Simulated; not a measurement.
# Sr2B4Ir4, PBE: a self-consistent calculation at fixed positions

Program: an electronic-structure code (development build), plane waves with its own PAW datasets. The cell is disordered. It was generated, and needn't be a real material.

## Input

Lengths are in Å, energies in eV and positions fractional. Keys for the starting density, mixing and convergence are left out.

```yaml
crystal:
  lattice:
    - [4.649987, 0.096957, 0.666689]
    - [-0.913812, 5.824651, -0.443027]
    - [0.863519, 0.572285, 6.419193]
  atoms:
    - { symbol: Sr, position: [0.359496, 0.615955, 0.422562] }
    - { symbol: Sr, position: [0.589818, 0.142183, 0.277478] }
    - { symbol: B, position: [0.581048, 0.594095, 0.875193] }
    - { symbol: B, position: [0.752874, 0.885324, 0.950055] }
    - { symbol: B, position: [0.204436, 0.669464, 0.836522] }
    - { symbol: B, position: [0.796593, 0.588696, 0.582807] }
    - { symbol: Ir, position: [0.974252, 0.976409, 0.553629] }
    - { symbol: Ir, position: [0.571032, 0.234224, 0.731908] }
    - { symbol: Ir, position: [0.190689, 0.355393, 0.072826] }
    - { symbol: Ir, position: [0.093463, 0.87011, 0.143071] }
kpoints:
  mp_grid: { grid: [4, 3, 3], shift: [0.0, 0.0, 0.0] }
magnetization:
  spin_polarized: false
scf:
  occupations: { method: fermi_dirac }
  lower_state_search: "off"
hamiltonian:
  pseudopotentials: { kind: paw }
  xc: pbe
basis:
  ecutwfc: 420
```

## Result

- Free energy: -55444.4679 eV per cell, -5544.4468 eV per atom (its zero depends on the PAW datasets)
- Energy extrapolated to zero smearing: -55444.3361 eV per cell
- Valence electrons: 100
- k-points at the start of the run: 19
- Spin: not polarised

Electrons near each atom are the smooth valence density's integral over a sphere (radii in Å: Sr 1.40, B 1.15, Ir 1.40). The spheres may overlap, only waves up to 11 Å⁻¹ are summed, and the values aren't ionic charges.

| Atom | Electrons |
|---|---|
| Sr 1 | 8.30 |
| Sr 2 | 8.35 |
| B 3 | 2.79 |
| B 4 | 2.45 |
| B 5 | 2.44 |
| B 6 | 2.60 |
| Ir 7 | 15.85 |
| Ir 8 | 15.79 |
| Ir 9 | 15.93 |
| Ir 10 | 15.88 |

Long-wave Fourier components of the smooth valence density, as its integral over the cell times exp(-iG·r), in electrons:

| h k l | d, Å | Re | Im |
|---|---|---|---|
| 0 0 1 | 6.251 | 1.66 | -4.38 |
| 0 1 0 | 5.848 | 12.6 | -7.85 |
| 1 0 0 | 4.471 | 6.45 | -10.3 |
| 0 1 1 | 4.343 | -0.22 | -6.75 |
| 1 0 1 | 4.228 | -13.2 | -24.9 |
| 0 1 -1 | 4.202 | -17.7 | -2.47 |
| 1 -1 0 | 3.833 | 9.92 | -7.54 |
| 1 -1 1 | 3.633 | 4.61 | 0.53 |
| 1 1 0 | 3.324 | 18.4 | 25.0 |
| 1 1 1 | 3.251 | -18.1 | 2.10 |
| 1 0 -1 | 3.239 | 16.5 | -2.47 |
| 0 0 2 | 3.126 | 1.44 | -19.2 |
| 1 -1 -1 | 2.994 | -6.50 | 1.63 |
| 1 0 2 | 2.974 | 10.8 | -28.7 |

This state isn't known to be the ground state.
